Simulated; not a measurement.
# Zn2Cr4S8, PBE: a self-consistent calculation at fixed positions

Program: an electronic-structure code (development build), plane waves with its own PAW datasets. The cell is strained, with displaced atoms. It was generated, and needn't be a real material.

## Input

Lengths are in Å, energies in eV and positions fractional. Keys for the starting density, mixing and convergence are left out.

```yaml
crystal:
  lattice:
    - [-0.117004, 4.734116, 4.794032]
    - [4.933282, -0.132426, 4.809454]
    - [4.932581, 4.748837, -0.131725]
  atoms:
    - { symbol: Zn, position: [0.115084, 0.15382, 0.103533] }
    - { symbol: Zn, position: [0.904127, 0.834084, 0.879932] }
    - { symbol: Cr, position: [0.529907, 0.428219, 0.501684] }
    - { symbol: Cr, position: [0.977125, 0.533099, 0.52705] }
    - { symbol: Cr, position: [0.475509, 0.483221, 0.034315] }
    - { symbol: Cr, position: [0.507797, 0.979759, 0.505904] }
    - { symbol: S, position: [0.285586, 0.26671, 0.22838] }
    - { symbol: S, position: [0.337156, 0.734893, 0.694608] }
    - { symbol: S, position: [0.273823, 0.222624, 0.757375] }
    - { symbol: S, position: [0.7317, 0.259899, 0.775778] }
    - { symbol: S, position: [0.727875, 0.319951, 0.215781] }
    - { symbol: S, position: [0.759813, 0.725656, 0.722758] }
    - { symbol: S, position: [0.258397, 0.729395, 0.271335] }
    - { symbol: S, position: [0.756196, 0.778592, 0.274218] }
kpoints:
  mp_grid: { grid: [3, 3, 3], shift: [0.0, 0.5, 0.5] }
magnetization:
  spin_polarized: false
scf:
  occupations: { method: fermi_dirac }
  lower_state_search: "off"
hamiltonian:
  pseudopotentials: { kind: paw }
  xc: pbe
basis:
  ecutwfc: 420
```

## Result

- Free energy: -27368.2688 eV per cell, -1954.8763 eV per atom (its zero depends on the PAW datasets)
- Energy extrapolated to zero smearing: -27367.9957 eV per cell
- Valence electrons: 128
- k-points at the start of the run: 14
- Spin: not polarised

Electrons near each atom are the smooth valence density's integral over a sphere (radii in Å: Zn 1.40, Cr 1.40, S 1.32). The spheres may overlap, only waves up to 11 Å⁻¹ are summed, and the values aren't ionic charges.

| Atom | Electrons |
|---|---|
| Zn 1 | 11.94 |
| Zn 2 | 11.39 |
| Cr 3 | 13.78 |
| Cr 4 | 13.91 |
| Cr 5 | 14.16 |
| Cr 6 | 14.01 |
| S 7 | 5.69 |
| S 8 | 5.61 |
| S 9 | 5.65 |
| S 10 | 5.40 |
| S 11 | 5.79 |
| S 12 | 5.85 |
| S 13 | 5.41 |
| S 14 | 5.53 |

Long-wave Fourier components of the smooth valence density, as its integral over the cell times exp(-iG·r), in electrons:

| h k l | d, Å | Re | Im |
|---|---|---|---|
| 0 1 0 | 5.702 | -14.7 | -1.75 |
| 0 0 1 | 5.699 | -9.67 | 0.72 |
| 1 0 0 | 5.672 | -12.9 | 2.53 |
| 1 1 1 | 5.496 | 13.4 | -5.52 |
| 0 1 1 | 4.989 | -4.20 | -3.73 |
| 1 1 0 | 4.865 | -2.98 | 5.19 |
| 1 0 1 | 4.805 | 3.49 | -2.44 |
| 1 0 -1 | 3.526 | 19.8 | -8.95 |
| 1 -1 0 | 3.504 | 16.6 | -10.6 |
| 0 1 -1 | 3.473 | 16.0 | -6.54 |
| 1 2 1 | 3.442 | -18.4 | 13.0 |
| 1 1 2 | 3.419 | -17.8 | 2.83 |
| 2 1 1 | 3.367 | -18.2 | -1.95 |
| 1 -1 -1 | 3.023 | 27.8 | 9.09 |

This state isn't known to be the ground state.
